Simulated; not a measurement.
# MoF3, r2SCAN: a self-consistent calculation at fixed positions

Program: an electronic-structure code (development build), plane waves with its own PAW datasets. The cell is a known structure type with other elements put in, at an estimated volume. It was generated, and needn't be a real material.

## Input

Lengths are in Å, energies in eV and positions fractional. Keys for the starting density, mixing and convergence are left out.

```yaml
crystal:
  lattice:
    - [4.08238119, 0.0, 0.0]
    - [0.0, 4.08238119, 0.0]
    - [0.0, 0.0, 4.08238119]
  atoms:
    - { symbol: Mo, position: [0.0, 0.0, 0.0], spin: 3.0 }
    - { symbol: F, position: [0.5, 0.0, 0.0] }
    - { symbol: F, position: [0.0, 0.5, 0.0] }
    - { symbol: F, position: [0.0, 0.0, 0.5] }
kpoints:
  mp_grid: { grid: [5, 5, 5], shift: [0.5, 0.5, 0.5] }
magnetization:
  spin_polarized: true
scf:
  occupations: { method: fermi_dirac }
hamiltonian:
  pseudopotentials: { kind: paw }
  xc: r2scan
basis:
  ecutwfc: 500
```

## Result

- Free energy: -7398.3023 eV per cell, -1849.5756 eV per atom (its zero depends on the PAW datasets)
- Energy extrapolated to zero smearing: -7398.3022 eV per cell
- Valence electrons: 35
- k-points at the start of the run: 10
- Spin: collinear
- Total spin moment of the cell: about 3.0 μB

Electrons near each atom are the smooth valence density's integral over a sphere (radii in Å: Mo 1.40, F 0.96). The spheres may overlap, only waves up to 11 Å⁻¹ are summed, and the values aren't ionic charges. The spin moments are the program's own, from other spheres that don't overlap.

| Atom | Electrons | Spin moment, μB |
|---|---|---|
| Mo 1 | 12.67 | 1.72 |
| F 2 | 6.79 | 0.08 |
| F 3 | 6.79 | 0.08 |
| F 4 | 6.79 | 0.08 |

Long-wave Fourier components of the smooth valence density, as the integral over the cell of the density times exp(-iG·r), in electrons:

| h k l | d, Å | Re | Im |
|---|---|---|---|
| 0 0 1 | 4.082 | 15.8 | 0.00 |
| 0 1 0 | 4.082 | 15.8 | 0.00 |
| 1 0 0 | 4.082 | 15.8 | 0.00 |
| 0 1 1 | 2.887 | 1.93 | 0.00 |
| 0 1 -1 | 2.887 | 1.93 | 0.00 |
| 1 0 1 | 2.887 | 1.93 | 0.00 |
| 1 0 -1 | 2.887 | 1.93 | 0.00 |
| 1 1 0 | 2.887 | 1.93 | 0.00 |
| 1 -1 0 | 2.887 | 1.93 | 0.00 |
| 1 1 1 | 2.357 | -8.22 | 0.00 |
| 1 1 -1 | 2.357 | -8.22 | 0.00 |
| 1 -1 1 | 2.357 | -8.22 | 0.00 |
| 1 -1 -1 | 2.357 | -8.22 | 0.00 |
| 0 0 2 | 2.041 | 16.9 | 0.00 |

This state isn't known to be the ground state.
